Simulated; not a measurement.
# Cs2Cl2B2F8, PBEsol: a self-consistent calculation at fixed positions

Program: an electronic-structure code (development build), plane waves with its own PAW datasets. The cell is a known structure type with other elements put in, at an estimated volume. It was generated, and needn't be a real material.

## Input

Lengths are in Å, energies in eV and positions fractional. Keys for the starting density, mixing and convergence are left out.

```yaml
crystal:
  lattice:
    - [5.427333, 0.0, 0.0]
    - [0.0, 9.707535, 0.0]
    - [0.0, 0.0, 4.914498]
  atoms:
    - { symbol: Cs, position: [0.0, 0.70204, 0.9777] }
    - { symbol: Cs, position: [0.5, 0.29796, 0.4777] }
    - { symbol: Cl, position: [0.5, 0.51853, 0.9849] }
    - { symbol: Cl, position: [0.0, 0.48147, 0.4849] }
    - { symbol: B, position: [0.5, 0.8673, 0.403] }
    - { symbol: B, position: [0.0, 0.1327, 0.903] }
    - { symbol: F, position: [0.5, 0.8561, 0.1041] }
    - { symbol: F, position: [0.0, 0.1439, 0.6041] }
    - { symbol: F, position: [0.2811, 0.7988, 0.468] }
    - { symbol: F, position: [0.2189, 0.2012, 0.968] }
    - { symbol: F, position: [0.7189, 0.7988, 0.468] }
    - { symbol: F, position: [0.7811, 0.2012, 0.968] }
    - { symbol: F, position: [0.5, 0.0085, 0.477] }
    - { symbol: F, position: [0.0, 0.9915, 0.977] }
kpoints:
  mp_grid: { grid: [4, 2, 4], shift: [0.5, 0.5, 0.5] }
magnetization:
  spin_polarized: false
scf:
  occupations: { method: gaussian, width: 0.2045 }
  lower_state_search: "off"
hamiltonian:
  pseudopotentials: { kind: paw }
  xc: pbesol
basis:
  ecutwfc: 420
```

## Result

- Free energy: -20012.0225 eV per cell, -1429.4302 eV per atom (its zero depends on the PAW datasets)
- Energy extrapolated to zero smearing: -20011.8593 eV per cell
- Valence electrons: 94
- k-points at the start of the run: 4
- Spin: not polarised

Electrons near each atom are the smooth valence density's integral over a sphere (radii in Å: Cs 1.40, Cl 1.28, B 1.15, F 0.96). The spheres may overlap, only waves up to 11 Å⁻¹ are summed, and the values aren't ionic charges.

| Atom | Electrons |
|---|---|
| Cs 1 | 6.70 |
| Cs 2 | 6.70 |
| Cl 3 | 5.96 |
| Cl 4 | 5.96 |
| B 5 | 5.72 |
| B 6 | 5.72 |
| F 7 | 6.73 |
| F 8 | 6.73 |
| F 9 | 6.81 |
| F 10 | 6.81 |
| F 11 | 6.81 |
| F 12 | 6.81 |
| F 13 | 6.78 |
| F 14 | 6.78 |

Long-wave Fourier components of the smooth valence density, as its integral over the cell times exp(-iG·r), in electrons:

| h k l | d, Å | Re | Im |
|---|---|---|---|
| 0 1 0 | 9.707 | 16.5 | 0.00 |
| 0 2 0 | 4.854 | -10.5 | 0.00 |
| 1 1 0 | 4.737 | 0.00 | -7.42 |
| 1 -1 0 | 4.737 | 0.00 | 7.42 |
| 0 1 1 | 4.385 | 10.7 | -6.12 |
| 0 1 -1 | 4.385 | -10.7 | -6.12 |
| 1 0 1 | 3.643 | 8.78 | 11.8 |
| 1 0 -1 | 3.643 | 8.78 | -11.8 |
| 1 2 0 | 3.618 | 0.00 | -18.4 |
| 1 -2 0 | 3.618 | 0.00 | 18.4 |
| 0 2 1 | 3.453 | 11.7 | -11.3 |
| 0 2 -1 | 3.453 | -11.7 | -11.3 |
| 1 1 1 | 3.411 | 14.2 | 7.72 |
| 1 1 -1 | 3.411 | 14.2 | -7.72 |

This state isn't known to be the ground state.
